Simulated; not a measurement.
# ReBr6K2, PBE: a self-consistent calculation at fixed positions

Program: an electronic-structure code (development build), plane waves with its own PAW datasets. The cell is strained, with displaced atoms. It was generated, and needn't be a real material.

## Input

Lengths are in Å, energies in eV and positions fractional. Keys for the starting density, mixing and convergence are left out.

```yaml
crystal:
  lattice:
    - [0.026346, 4.97165, 5.149005]
    - [5.516433, -0.038702, 5.214053]
    - [5.527454, 5.047719, -0.049722]
  atoms:
    - { symbol: Re, position: [0.966406, 0.979893, 0.047204] }
    - { symbol: Br, position: [0.744584, 0.260036, 0.20779] }
    - { symbol: Br, position: [0.22768, 0.700724, 0.259086] }
    - { symbol: Br, position: [0.222229, 0.716103, 0.810276] }
    - { symbol: Br, position: [0.75582, 0.263348, 0.764651] }
    - { symbol: Br, position: [0.248474, 0.247521, 0.744791] }
    - { symbol: Br, position: [0.707301, 0.798657, 0.251223] }
    - { symbol: K, position: [0.238466, 0.278855, 0.291165] }
    - { symbol: K, position: [0.772101, 0.747124, 0.779528] }
kpoints:
  mp_grid: { grid: [3, 3, 3], shift: [0.0, 0.5, 0.5] }
magnetization:
  spin_polarized: false
scf:
  occupations: { method: fermi_dirac, width: 0.0212 }
  lower_state_search: "off"
hamiltonian:
  pseudopotentials: { kind: paw }
  xc: pbe
basis:
  ecutwfc: 420
```

## Result

- Free energy: -30649.6430 eV per cell, -3405.5159 eV per atom (its zero depends on the PAW datasets)
- Energy extrapolated to zero smearing: -30649.6290 eV per cell
- Valence electrons: 75
- k-points at the start of the run: 14
- Spin: not polarised

Electrons near each atom are the smooth valence density's integral over a sphere (radii in Å: Re 1.40, Br 1.40, K 1.40). The spheres may overlap, only waves up to 11 Å⁻¹ are summed, and the values aren't ionic charges.

| Atom | Electrons |
|---|---|
| Re 1 | 13.56 |
| Br 2 | 6.14 |
| Br 3 | 6.17 |
| Br 4 | 6.06 |
| Br 5 | 6.11 |
| Br 6 | 6.03 |
| Br 7 | 6.23 |
| K 8 | 7.81 |
| K 9 | 7.79 |

Long-wave Fourier components of the smooth valence density, as the integral over the cell of the density times exp(-iG·r), in electrons:

| h k l | d, Å | Re | Im |
|---|---|---|---|
| 0 0 1 | 6.103 | 15.2 | -3.56 |
| 0 1 0 | 6.086 | 9.08 | 0.95 |
| 1 1 1 | 6.019 | 18.2 | 0.83 |
| 1 0 0 | 5.980 | 14.2 | 2.36 |
| 0 1 1 | 5.509 | 8.87 | 1.03 |
| 1 1 0 | 5.205 | 6.79 | 9.18 |
| 1 0 1 | 5.028 | 8.16 | 4.72 |
| 1 2 1 | 3.789 | 11.8 | -2.29 |
| 1 0 -1 | 3.778 | 12.9 | 5.91 |
| 1 1 2 | 3.727 | 12.7 | -9.24 |
| 1 -1 0 | 3.700 | 12.8 | 3.69 |
| 0 1 -1 | 3.658 | 12.2 | 6.38 |
| 2 1 1 | 3.576 | 12.9 | -2.15 |
| 0 1 2 | 3.286 | 6.45 | -4.74 |

This state isn't known to be the ground state.
